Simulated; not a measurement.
# Sr8O6Zr, r2SCAN: a self-consistent calculation at fixed positions

Program: an electronic-structure code (development build), plane waves with its own PAW datasets. The system is an isolated atom, molecule or cluster in a periodic box.

## Input

Lengths are in Å, energies in eV and positions fractional. Keys for the starting density, mixing and convergence are left out.

```yaml
crystal:
  lattice:
    - [15.027027, 0.0, 0.0]
    - [0.0, 15.925102, 0.0]
    - [0.0, 0.0, 15.424521]
  atoms:
    - { symbol: Sr, position: [0.382219874, 0.475930056, 0.300837441] }
    - { symbol: Sr, position: [0.308795157, 0.371820455, 0.528982045] }
    - { symbol: Sr, position: [0.432903815, 0.708618923, 0.425732151] }
    - { symbol: Sr, position: [0.357526559, 0.595702345, 0.652486721] }
    - { symbol: O, position: [0.36458113, 0.533784156, 0.478921997] }
    - { symbol: Sr, position: [0.638221684, 0.407569762, 0.341688051] }
    - { symbol: Sr, position: [0.565358956, 0.291381077, 0.56849917] }
    - { symbol: O, position: [0.467902556, 0.393154825, 0.435795616] }
    - { symbol: Sr, position: [0.691204843, 0.626353332, 0.473675624] }
    - { symbol: O, position: [0.535922992, 0.556643631, 0.386340343] }
    - { symbol: Sr, position: [0.605899652, 0.517701272, 0.699162559] }
    - { symbol: Zr, position: [0.49822326, 0.501109045, 0.503056687] }
    - { symbol: O, position: [0.628334835, 0.463911012, 0.518589388] }
    - { symbol: O, position: [0.518605611, 0.609448412, 0.563975271] }
    - { symbol: O, position: [0.456844201, 0.44218617, 0.616943681] }
kpoints:
  mp_grid: { grid: [1, 1, 1], shift: [0.0, 0.0, 0.0] }
magnetization:
  spin_polarized: false
scf:
  occupations: { method: methfessel_paxton, width: 0.1896 }
  lower_state_search: "off"
hamiltonian:
  pseudopotentials: { kind: paw }
  xc: r2scan
basis:
  ecutwfc: 500
```

## Result

- Free energy: -36050.9539 eV per cell, -2403.3969 eV per atom (its zero depends on the PAW datasets)
- Energy extrapolated to zero smearing: -36050.9499 eV per cell
- Valence electrons: 128
- k-points at the start of the run: 1
- Spin: not polarised

Electrons near each atom are the smooth valence density's integral over a sphere (radii in Å: Sr 1.40, O 0.95, Zr 1.40). The spheres may overlap, only waves up to 11 Å⁻¹ are summed, and the values aren't ionic charges.

| Atom | Electrons |
|---|---|
| Sr 1 | 7.89 |
| Sr 2 | 7.90 |
| Sr 3 | 7.87 |
| Sr 4 | 7.90 |
| O 5 | 5.61 |
| Sr 6 | 7.88 |
| Sr 7 | 7.87 |
| O 8 | 5.64 |
| Sr 9 | 7.89 |
| O 10 | 5.62 |
| Sr 11 | 7.89 |
| Zr 12 | 10.67 |
| O 13 | 5.63 |
| O 14 | 5.67 |
| O 15 | 5.62 |

Long-wave Fourier components of the smooth valence density, as its integral over the cell times exp(-iG·r), in electrons:

| h k l | d, Å | Re | Im |
|---|---|---|---|
| 0 1 0 | 15.925 | -97.0 | -0.25 |
| 0 0 1 | 15.425 | -96.2 | -0.15 |
| 1 0 0 | 15.027 | -94.2 | -1.82 |
| 0 1 1 | 11.079 | 70.4 | 0.02 |
| 0 1 -1 | 11.079 | 71.6 | -0.04 |
| 1 1 0 | 10.929 | 72.5 | 1.65 |
| 1 -1 0 | 10.929 | 70.7 | 1.20 |
| 1 0 1 | 10.764 | 71.6 | 1.19 |
| 1 0 -1 | 10.764 | 70.9 | 1.57 |
| 1 1 1 | 8.918 | -51.9 | -0.70 |
| 1 1 -1 | 8.918 | -50.6 | -1.61 |
| 1 -1 1 | 8.918 | -53.5 | -0.86 |
| 1 -1 -1 | 8.918 | -54.9 | -1.22 |
| 0 2 0 | 7.963 | 40.5 | 0.53 |

This state isn't known to be the ground state.
